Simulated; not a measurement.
# IrC4Rh6, r2SCAN +U: a self-consistent calculation at fixed positions

Program: an electronic-structure code (development build), plane waves with its own PAW datasets. The cell is a known structure type with other elements put in, then strained and with its atoms displaced. It was generated, and needn't be a real material.

## Input

Lengths are in Å, energies in eV and positions fractional. Keys for the starting density, mixing and convergence are left out.

```yaml
crystal:
  lattice:
    - [6.066768, 0.086668, -0.035165]
    - [-2.958327, 5.199421, 0.013848]
    - [-0.018636, -0.002285, 3.190938]
  atoms:
    - { symbol: Ir, position: [0.014868, 0.032531, 0.019368] }
    - { symbol: C, position: [0.780549, 0.174179, 0.49853] }
    - { symbol: C, position: [0.384729, 0.182157, 0.479727] }
    - { symbol: C, position: [0.773738, 0.596649, 0.555415] }
    - { symbol: Rh, position: [0.539312, 0.465969, 0.960179] }
    - { symbol: Rh, position: [0.928116, 0.469635, 0.021019] }
    - { symbol: Rh, position: [0.537339, 0.088493, 0.022632] }
    - { symbol: C, position: [0.316489, 0.658938, 0.988716] }
    - { symbol: Rh, position: [0.210615, 0.822892, 0.583514] }
    - { symbol: Rh, position: [0.581559, 0.800013, 0.489148] }
    - { symbol: Rh, position: [0.207809, 0.386112, 0.472844] }
kpoints:
  mp_grid: { grid: [4, 4, 6], shift: [0.5, 0.0, 0.0] }
magnetization:
  spin_polarized: false
scf:
  occupations: { method: fermi_dirac }
  lower_state_search: "off"
hamiltonian:
  pseudopotentials: { kind: paw }
  xc: r2scan
  hubbard:
    projectors: all-electron-ortho-atomic
    sites:
      - { species: Ir, l: d, u: 2.08, j: 0.7 }
      - { species: Rh, l: d, u: 1.66, j: 0.49 }
basis:
  ecutwfc: 500
```

## Result

- Free energy: -51423.0126 eV per cell, -4674.8193 eV per atom (its zero depends on the PAW datasets)
- Energy extrapolated to zero smearing: -51422.9040 eV per cell
- Valence electrons: 135
- k-points at the start of the run: 48
- Spin: not polarised

Electrons near each atom are the smooth valence density's integral over a sphere (radii in Å: Ir 1.40, C 1.06, Rh 1.40). The spheres may overlap, only waves up to 11 Å⁻¹ are summed, and the values aren't ionic charges.

| Atom | Electrons |
|---|---|
| Ir 1 | 16.30 |
| C 2 | 3.99 |
| C 3 | 4.24 |
| C 4 | 4.09 |
| Rh 5 | 17.92 |
| Rh 6 | 17.39 |
| Rh 7 | 17.90 |
| C 8 | 4.27 |
| Rh 9 | 17.70 |
| Rh 10 | 17.66 |
| Rh 11 | 17.64 |

Eigenvalues of the Hubbard occupation matrices (for one spin):

- Ir 1 5d: 0.68 0.72 0.81 0.86 0.96
- Rh 5 4d: 0.69 0.76 0.81 0.84 0.93
- Rh 6 4d: 0.71 0.76 0.81 0.84 0.93
- Rh 7 4d: 0.67 0.76 0.82 0.84 0.94
- Rh 9 4d: 0.75 0.78 0.81 0.83 0.88
- Rh 10 4d: 0.76 0.80 0.82 0.83 0.84
- Rh 11 4d: 0.76 0.77 0.81 0.85 0.88

Long-wave Fourier components of the smooth valence density, as its integral over the cell times exp(-iG·r), in electrons:

| h k l | d, Å | Re | Im |
|---|---|---|---|
| 1 0 0 | 5.316 | -8.93 | -7.70 |
| 0 1 0 | 5.241 | -3.84 | -0.39 |
| 1 -1 0 | 5.186 | -4.47 | 3.29 |
| 0 0 1 | 3.191 | 7.04 | 2.07 |
| 1 1 0 | 3.066 | -1.33 | -5.53 |
| 2 -1 0 | 3.032 | 0.08 | -2.09 |
| 1 -2 0 | 2.991 | -3.58 | 3.49 |
| 1 0 -1 | 2.749 | 0.04 | 18.2 |
| 1 -1 -1 | 2.729 | -7.92 | -16.8 |
| 0 1 -1 | 2.727 | 3.73 | -16.2 |
| 0 1 1 | 2.724 | -8.97 | -18.1 |
| 1 0 1 | 2.723 | 6.01 | 14.7 |
| 1 -1 1 | 2.706 | 4.19 | -18.2 |
| 2 0 0 | 2.658 | 15.0 | -15.9 |

This state isn't known to be the ground state.
